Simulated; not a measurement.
# Dy4S8Rb2Cu2, r2SCAN: a self-consistent calculation at fixed positions

Program: an electronic-structure code (development build), plane waves with its own PAW datasets. The cell is a known structure type with other elements put in, then strained and with its atoms displaced. It was generated, and needn't be a real material.

## Input

Lengths are in Å, energies in eV and positions fractional. Keys for the starting density, mixing and convergence are left out.

```yaml
crystal:
  lattice:
    - [4.159209, 0.022086, 0.110331]
    - [2.041892, -6.429774, 0.001647]
    - [-0.382361, -0.108618, -13.842134]
  atoms:
    - { symbol: Dy, position: [0.382987, 0.261347, 0.938312] }
    - { symbol: Dy, position: [0.611967, 0.712176, 0.440057] }
    - { symbol: Dy, position: [0.641119, 0.716071, 0.05685] }
    - { symbol: Dy, position: [0.359652, 0.27747, 0.55848] }
    - { symbol: S, position: [0.032195, 0.981584, 0.000724] }
    - { symbol: S, position: [0.038956, 0.005284, 0.495757] }
    - { symbol: Rb, position: [0.089815, 0.763744, 0.735402] }
    - { symbol: Rb, position: [0.892354, 0.210658, 0.235345] }
    - { symbol: S, position: [0.459047, 0.18144, 0.76261] }
    - { symbol: S, position: [0.615641, 0.880797, 0.259811] }
    - { symbol: S, position: [0.269139, 0.450259, 0.412729] }
    - { symbol: S, position: [0.821769, 0.506949, 0.904296] }
    - { symbol: S, position: [0.722907, 0.534114, 0.603623] }
    - { symbol: S, position: [0.29787, 0.472544, 0.123852] }
    - { symbol: Cu, position: [0.783101, 0.347212, 0.749912] }
    - { symbol: Cu, position: [0.176553, 0.660994, 0.254485] }
kpoints:
  mp_grid: { grid: [5, 3, 2], shift: [0.0, 0.0, 0.5] }
magnetization:
  spin_polarized: false
scf:
  occupations: { method: fermi_dirac }
  lower_state_search: standard
hamiltonian:
  pseudopotentials: { kind: paw }
  xc: r2scan
basis:
  ecutwfc: 500
```

## Result

- Free energy: -69544.8715 eV per cell, -4346.5545 eV per atom (its zero depends on the PAW datasets)
- Energy extrapolated to zero smearing: -69544.3641 eV per cell
- Valence electrons: 184
- k-points at the start of the run: 15
- Spin: not polarised

Electrons near each atom are the smooth valence density's integral over a sphere (radii in Å: Dy 1.40, S 1.32, Rb 1.40, Cu 1.40). The spheres may overlap, only waves up to 11 Å⁻¹ are summed, and the values aren't ionic charges.

| Atom | Electrons |
|---|---|
| Dy 1 | 17.89 |
| Dy 2 | 17.86 |
| Dy 3 | 17.81 |
| Dy 4 | 17.99 |
| S 5 | 5.37 |
| S 6 | 5.35 |
| Rb 7 | 7.49 |
| Rb 8 | 7.53 |
| S 9 | 5.68 |
| S 10 | 5.37 |
| S 11 | 5.61 |
| S 12 | 5.56 |
| S 13 | 5.55 |
| S 14 | 5.50 |
| Cu 15 | 18.89 |
| Cu 16 | 18.55 |

Long-wave Fourier components of the smooth valence density, as its integral over the cell times exp(-iG·r), in electrons:

| h k l | d, Å | Re | Im |
|---|---|---|---|
| 0 0 1 | 13.826 | -1.10 | -0.13 |
| 0 0 2 | 6.913 | 7.77 | 0.24 |
| 0 1 0 | 6.440 | -33.1 | -1.81 |
| 0 1 1 | 5.873 | 48.1 | -3.56 |
| 0 1 -1 | 5.803 | -43.0 | 0.89 |
| 0 1 2 | 4.749 | 8.24 | 1.92 |
| 0 1 -2 | 4.676 | 6.46 | -0.93 |
| 0 0 3 | 4.609 | -0.99 | 0.89 |
| 1 0 0 | 3.966 | -21.1 | 1.06 |
| 1 1 0 | 3.942 | -8.23 | 2.97 |
| 1 0 -1 | 3.870 | 15.2 | 7.66 |
| 1 1 -1 | 3.838 | -8.47 | 0.90 |
| 0 1 3 | 3.776 | 28.3 | 12.0 |
| 1 0 1 | 3.757 | -12.1 | 1.65 |

This state isn't known to be the ground state.
